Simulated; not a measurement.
# In4Tl4Se8, a composed functional: a self-consistent calculation at fixed positions

Program: an electronic-structure code (development build), plane waves with its own PAW datasets. The cell is a slab in vacuum. It was generated, and needn't be a real material.

## Input

Lengths are in Å, energies in eV and positions fractional. Keys for the starting density, mixing and convergence are left out.

```yaml
crystal:
  lattice:
    - [6.575196, 0.0, 0.0]
    - [-3.018122, 5.856625, 0.0]
    - [0.0, 0.0, 26.43569728]
  atoms:
    - { symbol: In, position: [0.348087, 0.168709, 0.46673346] }
    - { symbol: In, position: [0.913398, 0.657325, 0.67846507] }
    - { symbol: In, position: [0.844433, 0.648634, 0.46760953] }
    - { symbol: In, position: [0.378256, 0.13975, 0.67339229] }
    - { symbol: Tl, position: [0.099367, 0.399718, 0.35891423] }
    - { symbol: Tl, position: [0.629957, 0.904006, 0.56836633] }
    - { symbol: Tl, position: [0.574007, 0.901115, 0.35419948] }
    - { symbol: Tl, position: [0.104218, 0.374053, 0.56215558] }
    - { symbol: Se, position: [0.634956, 0.412887, 0.32153493] }
    - { symbol: Se, position: [0.088184, 0.885283, 0.5319657] }
    - { symbol: Se, position: [0.80289, 0.278266, 0.45684476] }
    - { symbol: Se, position: [0.317856, 0.726311, 0.67572061] }
    - { symbol: Se, position: [0.091199, 0.897209, 0.38747895] }
    - { symbol: Se, position: [0.633841, 0.401235, 0.60300546] }
    - { symbol: Se, position: [0.437765, 0.575887, 0.4634487] }
    - { symbol: Se, position: [0.962479, 0.073946, 0.67219477] }
kpoints:
  mp_grid: { grid: [3, 3, 1], shift: [0.5, 0.0, 0.0] }
magnetization:
  spin_polarized: false
scf:
  occupations: { method: fermi_dirac }
  lower_state_search: "off"
hamiltonian:
  pseudopotentials: { kind: paw }
  xc: { exchange: r2scan, correlation: pbe }
efield:
  axis: 3
  dipole_correction: true
  amplitude: -0.221
basis:
  ecutwfc: 500
```

## Result

- Free energy: -112099.1731 eV per cell, -7006.1983 eV per atom (its zero depends on the PAW datasets)
- Energy extrapolated to zero smearing: -112099.0216 eV per cell
- Valence electrons: 232
- k-points at the start of the run: 5
- Spin: not polarised

Electrons near each atom are the smooth valence density's integral over a sphere (radii in Å: In 1.40, Tl 1.40, Se 1.40). The spheres may overlap, only waves up to 11 Å⁻¹ are summed, and the values aren't ionic charges.

| Atom | Electrons |
|---|---|
| In 1 | 11.44 |
| In 2 | 11.39 |
| In 3 | 11.73 |
| In 4 | 11.41 |
| Tl 5 | 11.13 |
| Tl 6 | 11.16 |
| Tl 7 | 11.11 |
| Tl 8 | 11.17 |
| Se 9 | 14.73 |
| Se 10 | 15.23 |
| Se 11 | 15.19 |
| Se 12 | 15.07 |
| Se 13 | 14.96 |
| Se 14 | 15.04 |
| Se 15 | 15.18 |
| Se 16 | 15.04 |

Long-wave Fourier components of the smooth valence density, as its integral over the cell times exp(-iG·r), in electrons:

| h k l | d, Å | Re | Im |
|---|---|---|---|
| 0 0 1 | 26.436 | -169 | 16.3 |
| 0 0 2 | 13.218 | 39.9 | -8.02 |
| 0 0 3 | 8.812 | 41.4 | -17.5 |
| 0 0 4 | 6.609 | -26.2 | 30.3 |
| 0 1 0 | 5.857 | -5.21 | 0.84 |
| 1 0 0 | 5.845 | 6.17 | 2.65 |
| 0 1 1 | 5.718 | -3.04 | 13.6 |
| 0 1 -1 | 5.718 | 12.6 | -13.1 |
| 1 0 1 | 5.707 | 4.67 | 6.25 |
| 1 0 -1 | 5.707 | -16.5 | -11.2 |
| 1 -1 0 | 5.620 | 4.72 | -26.3 |
| 1 -1 1 | 5.497 | -6.23 | 19.0 |
| 1 -1 -1 | 5.497 | -5.24 | 17.5 |
| 0 1 2 | 5.355 | -1.19 | -11.6 |

This state isn't known to be the ground state.
